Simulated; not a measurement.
# Ru2Ti2, revPBE +U with spin-orbit coupling: a self-consistent calculation at fixed positions

Program: an electronic-structure code (development build), plane waves with its own PAW datasets. The cell is a crystal's, with a point defect. It was generated, and needn't be a real material.

## Input

Lengths are in Å, energies in eV and positions fractional. Keys for the starting density, mixing and convergence are left out.

```yaml
crystal:
  lattice:
    - [3.067931, -0.004057, -3.109004]
    - [-0.002991, 3.062727, 0.001066]
    - [3.037386, -0.001926, 3.078459]
  atoms:
    - { symbol: Ru, position: [0.980403, 0.99333, 0.007671], spin: 2, spin_axis: [0.70234, -0.00045, 0.71184] }
    - { symbol: Ti, position: [0.488947, 0.0036, 0.510027], spin: -1, spin_axis: [0.70234, -0.00045, 0.71184] }
    - { symbol: Ru, position: [0.999725, 0.511645, 0.442425], spin: 2, spin_axis: [0.70234, -0.00045, 0.71184] }
    - { symbol: Ti, position: [0.486609, 0.484356, 0.972947], spin: -1, spin_axis: [0.70234, -0.00045, 0.71184] }
kpoints:
  mp_grid: { grid: [4, 6, 4], shift: [0.5, 0.0, 0.5] }
magnetization:
  noncollinear: true
  spin_orbit: true
scf:
  occupations: { method: fermi_dirac }
hamiltonian:
  pseudopotentials: { kind: paw_fr }
  xc: revpbe
  hubbard:
    projectors: all-electron-ortho-atomic
    sites: [{ species: Ti, l: d, u_eff: 5.02 }]
basis:
  ecutwfc: 420
```

## Result

- Free energy: -16767.7075 eV per cell, -4191.9269 eV per atom (its zero depends on the PAW datasets)
- Energy extrapolated to zero smearing: -16767.6599 eV per cell
- Valence electrons: 56
- k-points at the start of the run: 96
- Spin: spinor wavefunctions
- Total spin moment of the cell: about (-1.0, -0.5, -1.9) μB

Electrons near each atom are the smooth valence density's integral over a sphere (radii in Å: Ru 1.40, Ti 1.40). The spheres may overlap, only waves up to 11 Å⁻¹ are summed, and the values aren't ionic charges. The spin moments are the program's own, under a smooth weight round each atom that overlaps its neighbours', so an atom can show some of a neighbour's spin and they needn't add up to the total.

| Atom | Electrons | Spin moment (x, y, z), μB |
|---|---|---|
| Ru 1 | 15.49 | 0.26, 0.12, 0.50 |
| Ti 2 | 11.23 | -0.61, -0.29, -1.20 |
| Ru 3 | 15.48 | 0.25, 0.12, 0.49 |
| Ti 4 | 11.25 | -0.61, -0.30, -1.20 |

Eigenvalues of the Hubbard occupation matrices (spin and orbital together):

- Ti 2 3d: 0.06 0.09 0.12 0.13 0.14 0.20 0.22 0.55 0.63 0.70
- Ti 4 3d: 0.06 0.09 0.12 0.13 0.14 0.20 0.22 0.55 0.63 0.70

Long-wave Fourier components of the smooth valence density, as its integral over the cell times exp(-iG·r), in electrons:

| h k l | d, Å | Re | Im |
|---|---|---|---|
| 1 0 0 | 4.367 | 6.45 | 0.13 |
| 0 0 1 | 4.324 | 0.68 | -2.83 |
| 1 0 -1 | 3.094 | 0.45 | 6.88 |
| 0 1 0 | 3.063 | 0.05 | 0.24 |
| 1 0 1 | 3.053 | 0.85 | -4.58 |
| 1 -1 0 | 2.510 | 0.02 | -0.61 |
| 1 1 0 | 2.505 | -0.18 | 2.74 |
| 0 1 -1 | 2.500 | 2.77 | -2.46 |
| 0 1 1 | 2.498 | 3.43 | 1.10 |
| 2 0 0 | 2.184 | 23.5 | 3.26 |
| 1 -1 -1 | 2.177 | 23.4 | -1.16 |
| 1 1 -1 | 2.176 | 23.1 | -0.71 |
| 1 -1 1 | 2.164 | 23.0 | 3.95 |
| 0 0 2 | 2.162 | 21.6 | 4.79 |

This state isn't known to be the ground state.
